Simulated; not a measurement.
# Cd4O8, PBE: a self-consistent calculation at fixed positions

Program: an electronic-structure code (development build), plane waves with its own PAW datasets. The cell is a known structure type with other elements put in, at an estimated volume. It was generated, and needn't be a real material.

## Input

Lengths are in Å, energies in eV and positions fractional. Keys for the starting density, mixing and convergence are left out.

```yaml
crystal:
  lattice:
    - [6.040777, 0.0, 0.0]
    - [0.0, 5.971228, 0.0]
    - [0.0, 0.0, 4.769034]
  atoms:
    - { symbol: Cd, position: [0.0, 0.0, 0.0] }
    - { symbol: Cd, position: [0.5, 0.0, 0.5] }
    - { symbol: Cd, position: [0.5, 0.5, 0.0] }
    - { symbol: Cd, position: [0.0, 0.5, 0.5] }
    - { symbol: O, position: [0.075, 0.062, 0.405] }
    - { symbol: O, position: [0.425, 0.938, 0.905] }
    - { symbol: O, position: [0.575, 0.438, 0.595] }
    - { symbol: O, position: [0.925, 0.562, 0.095] }
    - { symbol: O, position: [0.925, 0.938, 0.595] }
    - { symbol: O, position: [0.575, 0.062, 0.095] }
    - { symbol: O, position: [0.425, 0.562, 0.405] }
    - { symbol: O, position: [0.075, 0.438, 0.905] }
kpoints:
  mp_grid: { grid: [3, 3, 4], shift: [0.5, 0.0, 0.0] }
magnetization:
  spin_polarized: false
scf:
  occupations: { method: fermi_dirac }
  lower_state_search: "off"
hamiltonian:
  pseudopotentials: { kind: paw }
  xc: pbe
basis:
  ecutwfc: 420
```

## Result

- Free energy: -37541.7376 eV per cell, -3128.4781 eV per atom (its zero depends on the PAW datasets)
- Energy extrapolated to zero smearing: -37541.7374 eV per cell
- Valence electrons: 128
- k-points at the start of the run: 12
- Spin: not polarised

Electrons near each atom are the smooth valence density's integral over a sphere (radii in Å: Cd 1.40, O 0.95). The spheres may overlap, only waves up to 11 Å⁻¹ are summed, and the values aren't ionic charges.

| Atom | Electrons |
|---|---|
| Cd 1 | 18.85 |
| Cd 2 | 18.85 |
| Cd 3 | 18.85 |
| Cd 4 | 18.85 |
| O 5 | 5.66 |
| O 6 | 5.66 |
| O 7 | 5.66 |
| O 8 | 5.66 |
| O 9 | 5.66 |
| O 10 | 5.66 |
| O 11 | 5.66 |
| O 12 | 5.66 |

Long-wave Fourier components of the smooth valence density, as the integral over the cell of the density times exp(-iG·r), in electrons:

| h k l | d, Å | Re | Im |
|---|---|---|---|
| 1 1 1 | 3.171 | 31.3 | 0.00 |
| 1 1 -1 | 3.171 | 31.3 | 0.00 |
| 1 -1 1 | 3.171 | 31.3 | 0.00 |
| 1 -1 -1 | 3.171 | 31.3 | 0.00 |
| 2 0 0 | 3.020 | 74.4 | 0.00 |
| 0 2 0 | 2.986 | 78.2 | 0.00 |
| 2 1 0 | 2.695 | -10.1 | 0.00 |
| 2 -1 0 | 2.695 | 10.1 | 0.00 |
| 0 2 1 | 2.531 | -12.1 | 0.00 |
| 0 2 -1 | 2.531 | 12.1 | 0.00 |
| 0 0 2 | 2.385 | 55.6 | 0.00 |
| 2 1 1 | 2.346 | -12.2 | 0.00 |
| 2 1 -1 | 2.346 | 12.2 | 0.00 |
| 2 -1 1 | 2.346 | -12.2 | 0.00 |

This state isn't known to be the ground state.
